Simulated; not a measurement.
# Si2Co2Ho, PBE: a self-consistent calculation at fixed positions

Program: an electronic-structure code (development build), plane waves with its own PAW datasets. The cell is a known structure type with other elements put in, then strained and with its atoms displaced. It was generated, and needn't be a real material.

## Input

Lengths are in Å, energies in eV and positions fractional. Keys for the starting density, mixing and convergence are left out.

```yaml
crystal:
  lattice:
    - [-0.070798, 3.934887, -0.036649]
    - [3.956015, -0.070798, -0.061059]
    - [2.019136, 1.977977, -5.052866]
  atoms:
    - { symbol: Si, position: [0.41694, 0.391858, 0.234142] }
    - { symbol: Si, position: [0.647459, 0.687497, 0.721559] }
    - { symbol: Co, position: [0.776853, 0.246605, 0.497375] }
    - { symbol: Co, position: [0.262427, 0.734759, 0.517948] }
    - { symbol: Ho, position: [0.001578, 0.027497, 0.981931] }
kpoints:
  mp_grid: { grid: [5, 5, 4], shift: [0.5, 0.5, 0.5] }
magnetization:
  spin_polarized: false
scf:
  occupations: { method: fermi_dirac }
  lower_state_search: "off"
hamiltonian:
  pseudopotentials: { kind: paw }
  xc: pbe
basis:
  ecutwfc: 420
```

## Result

- Free energy: -22844.0674 eV per cell, -4568.8135 eV per atom (its zero depends on the PAW datasets)
- Energy extrapolated to zero smearing: -22843.6990 eV per cell
- Valence electrons: 63
- k-points at the start of the run: 50
- Spin: not polarised

Electrons near each atom are the smooth valence density's integral over a sphere (radii in Å: Si 1.40, Co 1.39, Ho 1.40). The spheres may overlap, only waves up to 11 Å⁻¹ are summed, and the values aren't ionic charges.

| Atom | Electrons |
|---|---|
| Si 1 | 3.55 |
| Si 2 | 4.05 |
| Co 3 | 17.02 |
| Co 4 | 16.96 |
| Ho 5 | 18.98 |

Long-wave Fourier components of the smooth valence density, as its integral over the cell times exp(-iG·r), in electrons:

| h k l | d, Å | Re | Im |
|---|---|---|---|
| 0 0 1 | 5.002 | -13.0 | 3.43 |
| 0 1 1 | 3.716 | 11.9 | -0.62 |
| 1 0 1 | 3.684 | 13.6 | 1.64 |
| 0 1 0 | 3.638 | 12.1 | -2.17 |
| 1 0 0 | 3.636 | 14.0 | 0.24 |
| 1 -1 0 | 2.840 | -9.48 | 6.70 |
| 1 1 1 | 2.739 | -9.71 | 1.30 |
| 0 1 2 | 2.589 | 15.1 | 0.58 |
| 1 0 2 | 2.568 | 10.9 | 3.12 |
| 1 0 -1 | 2.519 | 10.0 | -1.53 |
| 0 1 -1 | 2.510 | 14.5 | -3.46 |
| 0 0 2 | 2.501 | 32.6 | 0.12 |
| 1 -1 -1 | 2.478 | 34.1 | -2.47 |
| 1 -1 1 | 2.461 | 32.7 | -2.03 |

This state isn't known to be the ground state.
